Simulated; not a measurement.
# S2, a composed functional: a self-consistent calculation at fixed positions

Program: an electronic-structure code (development build), plane waves with its own PAW datasets. The cell is a known structure type with other elements put in, then strained and with its atoms displaced. It was generated, and needn't be a real material.

## Input

Lengths are in Å, energies in eV and positions fractional. Keys for the starting density, mixing and convergence are left out.

```yaml
crystal:
  lattice:
    - [-0.009713, 2.778973, 2.813242]
    - [2.811424, 0.003069, 2.80046]
    - [2.788495, 2.743262, 0.025998]
  atoms:
    - { symbol: S, position: [0.973444, 0.99546, 0.031713] }
    - { symbol: S, position: [0.508501, 0.487148, 0.503111] }
kpoints:
  mp_grid: { grid: [3, 3, 4], shift: [0, 0, 0] }
magnetization:
  spin_polarized: false
scf:
  occupations: { method: fermi_dirac }
hamiltonian:
  pseudopotentials: { kind: paw }
  xc: { preset: r2scan0, exx: 0.3 }
basis:
  ecutwfc: 500
```

## Result

The hybrid ran on the mesh above. Its free energy and density were then corrected to a 6×6×6 mesh, by adding the change that an r2SCAN run showed between the two meshes.

- Free energy: -1808.2331 eV per cell, -904.1166 eV per atom (its zero depends on the PAW datasets)
- Valence electrons: 12
- k-points at the start of the run: 19
- Spin: not polarised

Electrons near each atom are the smooth valence density's integral over a sphere (radii in Å: S 1.32). The spheres may overlap, only waves up to 11 Å⁻¹ are summed, and the values aren't ionic charges.

| Atom | Electrons |
|---|---|
| S 1 | 4.84 |
| S 2 | 4.83 |

Long-wave Fourier components of the smooth valence density, as its integral over the cell times exp(-iG·r), in electrons:

| h k l | d, Å | Re | Im |
|---|---|---|---|
| 1 0 0 | 3.240 | -0.03 | 0.59 |
| 1 1 1 | 3.224 | 0.00 | -0.03 |
| 0 1 0 | 3.219 | 0.01 | -0.14 |
| 0 0 1 | 3.184 | -0.05 | -0.47 |
| 0 1 1 | 2.805 | 4.29 | -0.23 |
| 1 1 0 | 2.794 | 4.22 | 0.47 |
| 1 0 1 | 2.759 | 4.17 | -0.22 |
| 1 2 1 | 1.984 | 1.45 | 0.08 |
| 1 -1 0 | 1.979 | 1.40 | 0.00 |
| 2 1 1 | 1.977 | 1.40 | 0.08 |
| 1 0 -1 | 1.974 | 1.31 | 0.22 |
| 1 1 2 | 1.955 | 1.31 | -0.14 |
| 0 1 -1 | 1.950 | 1.26 | 0.21 |
| 0 2 1 | 1.694 | 0.00 | -0.05 |

This state isn't known to be the ground state.
